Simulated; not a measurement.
# Sc10Pb6, PBE: a self-consistent calculation at fixed positions

Program: an electronic-structure code (development build), plane waves with its own PAW datasets. The cell is strained, with displaced atoms. It was generated, and needn't be a real material.

## Input

Lengths are in Å, energies in eV and positions fractional. Keys for the starting density, mixing and convergence are left out.

```yaml
crystal:
  lattice:
    - [8.375965, -0.054452, 0.072804]
    - [-4.235139, 7.143638, -0.012417]
    - [0.05295, 0.020143, 5.970509]
  atoms:
    - { symbol: Sc, position: [0.349068, 0.677425, 0.992106] }
    - { symbol: Sc, position: [0.663845, 0.338446, 0.496336] }
    - { symbol: Sc, position: [0.679146, 0.323213, 0.006509] }
    - { symbol: Sc, position: [0.345624, 0.667222, 0.491005] }
    - { symbol: Pb, position: [0.627925, 0.014931, 0.229179] }
    - { symbol: Pb, position: [0.597045, 0.601309, 0.724579] }
    - { symbol: Pb, position: [0.987944, 0.609611, 0.251807] }
    - { symbol: Pb, position: [0.403434, 0.021109, 0.752987] }
    - { symbol: Pb, position: [0.385078, 0.401437, 0.253301] }
    - { symbol: Pb, position: [0.012781, 0.389594, 0.757044] }
    - { symbol: Sc, position: [0.234851, 0.002506, 0.26096] }
    - { symbol: Sc, position: [0.250224, 0.258218, 0.779257] }
    - { symbol: Sc, position: [0.988871, 0.233064, 0.257548] }
    - { symbol: Sc, position: [0.762384, 0.00268, 0.755497] }
    - { symbol: Sc, position: [0.76452, 0.760703, 0.253982] }
    - { symbol: Sc, position: [0.984847, 0.73735, 0.756897] }
kpoints:
  mp_grid: { grid: [3, 3, 3], shift: [0.0, 0.0, 0.5] }
magnetization:
  spin_polarized: false
scf:
  occupations: { method: fermi_dirac }
  lower_state_search: "off"
hamiltonian:
  pseudopotentials: { kind: paw }
  xc: pbe
basis:
  ecutwfc: 420
```

## Result

- Free energy: -92801.9405 eV per cell, -5800.1213 eV per atom (its zero depends on the PAW datasets)
- Energy extrapolated to zero smearing: -92801.7406 eV per cell
- Valence electrons: 194
- k-points at the start of the run: 14
- Spin: not polarised

Electrons near each atom are the smooth valence density's integral over a sphere (radii in Å: Sc 1.40, Pb 1.40). The spheres may overlap, only waves up to 11 Å⁻¹ are summed, and the values aren't ionic charges.

| Atom | Electrons |
|---|---|
| Sc 1 | 9.66 |
| Sc 2 | 9.70 |
| Sc 3 | 9.73 |
| Sc 4 | 9.67 |
| Pb 5 | 12.46 |
| Pb 6 | 12.44 |
| Pb 7 | 12.40 |
| Pb 8 | 12.37 |
| Pb 9 | 12.40 |
| Pb 10 | 12.41 |
| Sc 11 | 9.46 |
| Sc 12 | 9.58 |
| Sc 13 | 9.59 |
| Sc 14 | 9.52 |
| Sc 15 | 9.55 |
| Sc 16 | 9.47 |

Long-wave Fourier components of the smooth valence density, as its integral over the cell times exp(-iG·r), in electrons:

| h k l | d, Å | Re | Im |
|---|---|---|---|
| 1 -1 0 | 7.260 | -9.26 | 2.76 |
| 1 0 0 | 7.176 | -11.9 | 3.51 |
| 0 1 0 | 7.116 | -13.1 | -2.80 |
| 0 0 1 | 5.970 | 1.14 | -0.86 |
| 1 -1 1 | 4.638 | -4.62 | 1.72 |
| 1 0 1 | 4.632 | 3.64 | -3.12 |
| 0 1 1 | 4.589 | 4.59 | -4.45 |
| 1 -1 -1 | 4.585 | -2.85 | 2.30 |
| 0 1 -1 | 4.558 | 2.48 | -0.58 |
| 1 0 -1 | 4.548 | -1.15 | 2.33 |
| 2 -1 0 | 4.187 | -7.41 | -5.98 |
| 1 -2 0 | 4.151 | -11.8 | -2.68 |
| 1 1 0 | 4.104 | -8.18 | 2.91 |
| 2 -2 0 | 3.630 | -8.48 | 3.61 |

This state isn't known to be the ground state.
